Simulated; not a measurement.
# Tl5Rh3Yb2, a composed functional: a self-consistent calculation at fixed positions

Program: an electronic-structure code (development build), plane waves with its own PAW datasets. The system is an isolated atom, molecule or cluster in a periodic box.

## Input

Lengths are in Å, energies in eV and positions fractional. Keys for the starting density, mixing and convergence are left out.

```yaml
crystal:
  lattice:
    - [15.581357, 0.0, 0.0]
    - [0.0, 15.332798, 0.0]
    - [0.0, 0.0, 14.563544]
  atoms:
    - { symbol: Tl, position: [0.483873208, 0.528290291, 0.473347283] }
    - { symbol: Rh, position: [0.595450821, 0.608692723, 0.577825037] }
    - { symbol: Tl, position: [0.664902136, 0.695769571, 0.435237205] }
    - { symbol: Tl, position: [0.587852451, 0.446874958, 0.65546149] }
    - { symbol: Tl, position: [0.4460762, 0.611205623, 0.679699963] }
    - { symbol: Rh, position: [0.414386431, 0.440123852, 0.618045501] }
    - { symbol: Tl, position: [0.299377251, 0.354092015, 0.518797969] }
    - { symbol: Yb, position: [0.509928471, 0.304230429, 0.49053416] }
    - { symbol: Rh, position: [0.555076446, 0.408319379, 0.320300037] }
    - { symbol: Yb, position: [0.700622749, 0.478986934, 0.443641083] }
kpoints:
  mp_grid: { grid: [1, 1, 1], shift: [0.0, 0.0, 0.0] }
magnetization:
  spin_polarized: false
scf:
  occupations: { method: fermi_dirac }
  lower_state_search: standard
hamiltonian:
  pseudopotentials: { kind: paw }
  xc: { exchange: r2scan, correlation: pbesol }
basis:
  ecutwfc: 500
```

## Result

- Free energy: -104257.8392 eV per cell, -10425.7839 eV per atom (its zero depends on the PAW datasets)
- Energy extrapolated to zero smearing: -104257.6351 eV per cell
- Valence electrons: 164
- k-points at the start of the run: 1
- Spin: not polarised

Electrons near each atom are the smooth valence density's integral over a sphere (radii in Å: Tl 1.40, Rh 1.40, Yb 1.40). The spheres may overlap, only waves up to 11 Å⁻¹ are summed, and the values aren't ionic charges.

| Atom | Electrons |
|---|---|
| Tl 1 | 11.32 |
| Rh 2 | 16.23 |
| Tl 3 | 11.22 |
| Tl 4 | 11.30 |
| Tl 5 | 11.25 |
| Rh 6 | 16.20 |
| Tl 7 | 11.23 |
| Yb 8 | 21.95 |
| Rh 9 | 15.94 |
| Yb 10 | 21.94 |

Long-wave Fourier components of the smooth valence density, as its integral over the cell times exp(-iG·r), in electrons:

| h k l | d, Å | Re | Im |
|---|---|---|---|
| 1 0 0 | 15.581 | -120 | 30.3 |
| 0 1 0 | 15.333 | -120 | -21.7 |
| 0 0 1 | 14.563 | -128 | 10.7 |
| 1 1 0 | 10.929 | 70.7 | -5.87 |
| 1 -1 0 | 10.929 | 103 | -42.9 |
| 1 0 1 | 10.640 | 108 | -38.1 |
| 1 0 -1 | 10.640 | 73.1 | -11.9 |
| 0 1 1 | 10.559 | 82.0 | 8.47 |
| 0 1 -1 | 10.559 | 100 | 30.1 |
| 1 1 1 | 8.741 | -48.2 | 14.5 |
| 1 1 -1 | 8.741 | -42.5 | -6.72 |
| 1 -1 1 | 8.741 | -104 | 50.4 |
| 1 -1 -1 | 8.741 | -56.6 | 22.1 |
| 2 0 0 | 7.791 | 40.2 | -31.0 |

This state isn't known to be the ground state.
